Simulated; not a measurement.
# Sr2Sn2H2Ga2, r2SCAN: a self-consistent calculation at fixed positions

Program: an electronic-structure code (development build), plane waves with its own PAW datasets. The cell is strained, with displaced atoms. It was generated, and needn't be a real material.

## Input

Lengths are in Å, energies in eV and positions fractional. Keys for the starting density, mixing and convergence are left out.

```yaml
crystal:
  lattice:
    - [6.662934, 3.6853, 0.024538]
    - [-2.337077, 3.886388, 0.042283]
    - [-0.010275, 0.050606, 5.342198]
  atoms:
    - { symbol: Sr, position: [0.008453, 0.006537, 0.980417] }
    - { symbol: Sr, position: [0.482156, 0.495919, 0.98718] }
    - { symbol: Sn, position: [0.184165, 0.484701, 0.451798] }
    - { symbol: Sn, position: [0.672162, 0.980335, 0.423368] }
    - { symbol: H, position: [0.337716, 0.006569, 0.928615] }
    - { symbol: H, position: [0.831961, 0.489694, 0.934011] }
    - { symbol: Ga, position: [0.340016, 0.000548, 0.588825] }
    - { symbol: Ga, position: [0.839988, 0.510746, 0.56438] }
kpoints:
  mp_grid: { grid: [3, 4, 4], shift: [0.0, 0.0, 0.5] }
magnetization:
  spin_polarized: false
scf:
  occupations: { method: fermi_dirac }
  lower_state_search: "off"
hamiltonian:
  pseudopotentials: { kind: paw }
  xc: r2scan
basis:
  ecutwfc: 500
```

## Result

- Free energy: -26803.9324 eV per cell, -3350.4916 eV per atom (its zero depends on the PAW datasets)
- Energy extrapolated to zero smearing: -26803.9248 eV per cell
- Valence electrons: 76
- k-points at the start of the run: 24
- Spin: not polarised

Electrons near each atom are the smooth valence density's integral over a sphere (radii in Å: Sr 1.40, Sn 1.40, H 0.66, Ga 1.40). The spheres may overlap, only waves up to 11 Å⁻¹ are summed, and the values aren't ionic charges.

| Atom | Electrons |
|---|---|
| Sr 1 | 7.97 |
| Sr 2 | 8.00 |
| Sn 3 | 12.40 |
| Sn 4 | 12.35 |
| H 5 | 0.67 |
| H 6 | 0.62 |
| Ga 7 | 12.14 |
| Ga 8 | 12.02 |

Long-wave Fourier components of the smooth valence density, as its integral over the cell times exp(-iG·r), in electrons:

| h k l | d, Å | Re | Im |
|---|---|---|---|
| 1 0 0 | 7.609 | -0.86 | -1.78 |
| 0 0 1 | 5.341 | -25.1 | 3.93 |
| 0 1 0 | 4.531 | -0.03 | 0.44 |
| 1 0 1 | 4.386 | 2.70 | -0.18 |
| 1 0 -1 | 4.358 | -2.87 | -1.22 |
| 1 -1 0 | 3.957 | -6.17 | 0.15 |
| 1 1 0 | 3.833 | -11.3 | -1.34 |
| 2 0 0 | 3.804 | -10.2 | 5.21 |
| 0 1 1 | 3.488 | 1.38 | -1.06 |
| 0 1 -1 | 3.424 | 1.17 | -1.27 |
| 1 -1 -1 | 3.199 | 8.53 | 0.03 |
| 1 -1 1 | 3.160 | 36.7 | -2.84 |
| 1 1 1 | 3.143 | 39.6 | -1.27 |
| 2 0 1 | 3.109 | 11.8 | 0.01 |

This state isn't known to be the ground state.
